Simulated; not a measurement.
# Al4Ce2, a composed functional: a self-consistent calculation at fixed positions

Program: an electronic-structure code (development build), plane waves with its own PAW datasets. The cell is a slab in vacuum. It was generated, and needn't be a real material.

## Input

Lengths are in Å, energies in eV and positions fractional. Keys for the starting density, mixing and convergence are left out.

```yaml
crystal:
  lattice:
    - [5.724817, 0.0, 0.0]
    - [2.729905, 5.11591, 0.0]
    - [0.0, 0.0, 20.04299659]
  atoms:
    - { symbol: Al, position: [0.670593, 0.672586, 0.42559409] }
    - { symbol: Al, position: [0.875659, 0.826634, 0.54524778] }
    - { symbol: Al, position: [0.689333, 0.19222, 0.42408828] }
    - { symbol: Al, position: [0.17431, 0.690536, 0.43496976] }
    - { symbol: Ce, position: [0.227507, 0.168554, 0.51259551] }
    - { symbol: Ce, position: [0.542045, 0.472847, 0.57591172] }
kpoints:
  mp_grid: { grid: [4, 4, 1], shift: [0.0, 0.5, 0.0] }
magnetization:
  spin_polarized: false
scf:
  occupations: { method: fermi_dirac }
  lower_state_search: standard
hamiltonian:
  pseudopotentials: { kind: paw }
  xc: { exchange: r2scan, correlation: pbe }
efield:
  axis: 3
  dipole_correction: true
basis:
  ecutwfc: 500
```

## Result

- Free energy: -15336.7202 eV per cell, -2556.1200 eV per atom (its zero depends on the PAW datasets)
- Energy extrapolated to zero smearing: -15336.4719 eV per cell
- Valence electrons: 36
- k-points at the start of the run: 8
- Spin: not polarised

Electrons near each atom are the smooth valence density's integral over a sphere (radii in Å: Al 1.40, Ce 1.40). The spheres may overlap, only waves up to 11 Å⁻¹ are summed, and the values aren't ionic charges.

| Atom | Electrons |
|---|---|
| Al 1 | 1.82 |
| Al 2 | 1.88 |
| Al 3 | 1.80 |
| Al 4 | 1.88 |
| Ce 5 | 9.28 |
| Ce 6 | 9.28 |

Long-wave Fourier components of the smooth valence density, as its integral over the cell times exp(-iG·r), in electrons:

| h k l | d, Å | Re | Im |
|---|---|---|---|
| 0 0 1 | 20.043 | -32.7 | 3.25 |
| 0 0 2 | 10.021 | 24.1 | -5.81 |
| 0 0 3 | 6.681 | -13.8 | 7.15 |
| 0 1 0 | 5.116 | -3.92 | -5.49 |
| 1 0 0 | 5.051 | -5.98 | -3.24 |
| 0 0 4 | 5.011 | 4.93 | -7.05 |
| 0 1 1 | 4.957 | 4.23 | 2.75 |
| 0 1 -1 | 4.957 | 1.81 | 8.10 |
| 1 1 0 | 4.941 | 2.28 | -2.94 |
| 1 0 1 | 4.898 | 5.09 | 0.99 |
| 1 0 -1 | 4.898 | 5.06 | 6.28 |
| 1 1 1 | 4.797 | -0.86 | 5.27 |
| 1 1 -1 | 4.797 | -1.88 | 0.68 |
| 0 1 2 | 4.556 | -2.80 | -0.74 |

This state isn't known to be the ground state.
